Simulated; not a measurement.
# Ba2N, PBE: a self-consistent calculation at fixed positions

Program: an electronic-structure code (development build), plane waves with its own PAW datasets. The cell is a slab in vacuum. It was generated, and needn't be a real material.

## Input

Lengths are in Å, energies in eV and positions fractional. Keys for the starting density, mixing and convergence are left out.

```yaml
crystal:
  lattice:
    - [8.649433, 0.0, 0.0]
    - [0.003732, 4.059133, 0.0]
    - [0.0, 0.0, 14.68800424]
  atoms:
    - { symbol: Ba, position: [0.322061, 0.75268, 0.51253042] }
    - { symbol: Ba, position: [0.890921, 0.734553, 0.48746959] }
    - { symbol: "N", position: [0.107516, 0.25614, 0.48799667] }
kpoints:
  mp_grid: { grid: [2, 5, 1], shift: [0.5, 0.0, 0.0] }
magnetization:
  spin_polarized: false
scf:
  occupations: { method: fermi_dirac }
hamiltonian:
  pseudopotentials: { kind: paw }
  xc: pbe
basis:
  ecutwfc: 420
```

## Result

- Free energy: -12282.8101 eV per cell, -4094.2700 eV per atom (its zero depends on the PAW datasets)
- Energy extrapolated to zero smearing: -12282.7859 eV per cell
- Valence electrons: 25
- k-points at the start of the run: 5
- Spin: not polarised

Electrons near each atom are the smooth valence density's integral over a sphere (radii in Å: Ba 1.40, N 1.02). The spheres may overlap, only waves up to 11 Å⁻¹ are summed, and the values aren't ionic charges.

| Atom | Electrons |
|---|---|
| Ba 1 | 7.36 |
| Ba 2 | 7.36 |
| N 3 | 4.52 |

Long-wave Fourier components of the smooth valence density, as its integral over the cell times exp(-iG·r), in electrons:

| h k l | d, Å | Re | Im |
|---|---|---|---|
| 0 0 1 | 14.688 | -23.8 | -0.40 |
| 1 0 0 | 8.649 | 6.81 | -5.43 |
| 1 0 1 | 7.453 | -5.95 | 4.22 |
| 1 0 -1 | 7.453 | -7.27 | 6.33 |
| 0 0 2 | 7.344 | 20.9 | 0.76 |
| 1 0 2 | 5.598 | 4.88 | -2.91 |
| 1 0 -2 | 5.598 | 7.19 | -6.69 |
| 0 0 3 | 4.896 | -17.0 | -1.03 |
| 2 0 0 | 4.325 | -1.28 | 5.13 |
| 1 0 3 | 4.261 | -3.77 | 1.73 |
| 1 0 -3 | 4.261 | -6.57 | 6.50 |
| 2 0 1 | 4.149 | 0.98 | -5.31 |
| 2 0 -1 | 4.149 | 1.47 | -4.52 |
| 0 1 0 | 4.059 | -0.58 | 5.85 |

This state isn't known to be the ground state.
